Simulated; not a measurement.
# HfLi2H6, PBE: a self-consistent calculation at fixed positions

Program: an electronic-structure code (development build), plane waves with its own PAW datasets. The cell is a known structure type with other elements put in, then strained and with its atoms displaced. It was generated, and needn't be a real material.

## Input

Lengths are in Å, energies in eV and positions fractional. Keys for the starting density, mixing and convergence are left out.

```yaml
crystal:
  lattice:
    - [2.318968, 3.89927, -0.067257]
    - [-2.223396, 3.844091, -0.016186]
    - [-0.047684, -0.044981, 4.107526]
  atoms:
    - { symbol: Hf, position: [0.0053, 0.994311, 0.002659] }
    - { symbol: Li, position: [0.321402, 0.337866, 0.5002] }
    - { symbol: Li, position: [0.676207, 0.653288, 0.504093] }
    - { symbol: H, position: [0.002176, 0.326124, 0.260178] }
    - { symbol: H, position: [0.666859, 0.011109, 0.25676] }
    - { symbol: H, position: [0.336935, 0.672791, 0.256999] }
    - { symbol: H, position: [0.675426, 0.331865, 0.743913] }
    - { symbol: H, position: [0.339009, 0.993385, 0.739022] }
    - { symbol: H, position: [0.997886, 0.682182, 0.739226] }
kpoints:
  mp_grid: { grid: [5, 5, 5], shift: [0.0, 0.0, 0.0] }
magnetization:
  spin_polarized: false
scf:
  occupations: { method: fermi_dirac, width: 0.0115 }
  lower_state_search: "off"
hamiltonian:
  pseudopotentials: { kind: paw }
  xc: pbe
basis:
  ecutwfc: 420
```

## Result

- Free energy: -16225.9381 eV per cell, -1802.8820 eV per atom (its zero depends on the PAW datasets)
- Energy extrapolated to zero smearing: -16225.9381 eV per cell
- Valence electrons: 38
- k-points at the start of the run: 63
- Spin: not polarised

Electrons near each atom are the smooth valence density's integral over a sphere (radii in Å: Hf 1.40, Li 1.40, H 0.66). The spheres may overlap, only waves up to 11 Å⁻¹ are summed, and the values aren't ionic charges.

| Atom | Electrons |
|---|---|
| Hf 1 | 24.08 |
| Li 2 | 3.22 |
| Li 3 | 3.25 |
| H 4 | 0.75 |
| H 5 | 0.73 |
| H 6 | 0.76 |
| H 7 | 0.74 |
| H 8 | 0.72 |
| H 9 | 0.77 |

Long-wave Fourier components of the smooth valence density, as its integral over the cell times exp(-iG·r), in electrons:

| h k l | d, Å | Re | Im |
|---|---|---|---|
| 0 0 1 | 4.106 | 15.6 | -0.28 |
| 1 0 0 | 3.958 | 18.1 | -0.62 |
| 0 1 0 | 3.876 | 17.6 | 0.65 |
| 1 1 0 | 3.870 | 17.8 | -0.09 |
| 1 0 -1 | 2.894 | 18.6 | -0.26 |
| 1 1 -1 | 2.847 | 18.6 | 0.43 |
| 0 1 1 | 2.830 | 18.5 | 0.35 |
| 1 0 1 | 2.807 | 18.0 | -0.77 |
| 0 1 -1 | 2.807 | 18.6 | 0.92 |
| 1 1 1 | 2.787 | 18.3 | -0.19 |
| 1 -1 0 | 2.270 | 15.2 | -1.02 |
| 2 1 0 | 2.267 | 15.3 | -0.19 |
| 1 2 0 | 2.220 | 15.0 | 0.84 |
| 0 0 2 | 2.053 | 12.4 | -0.54 |

This state isn't known to be the ground state.
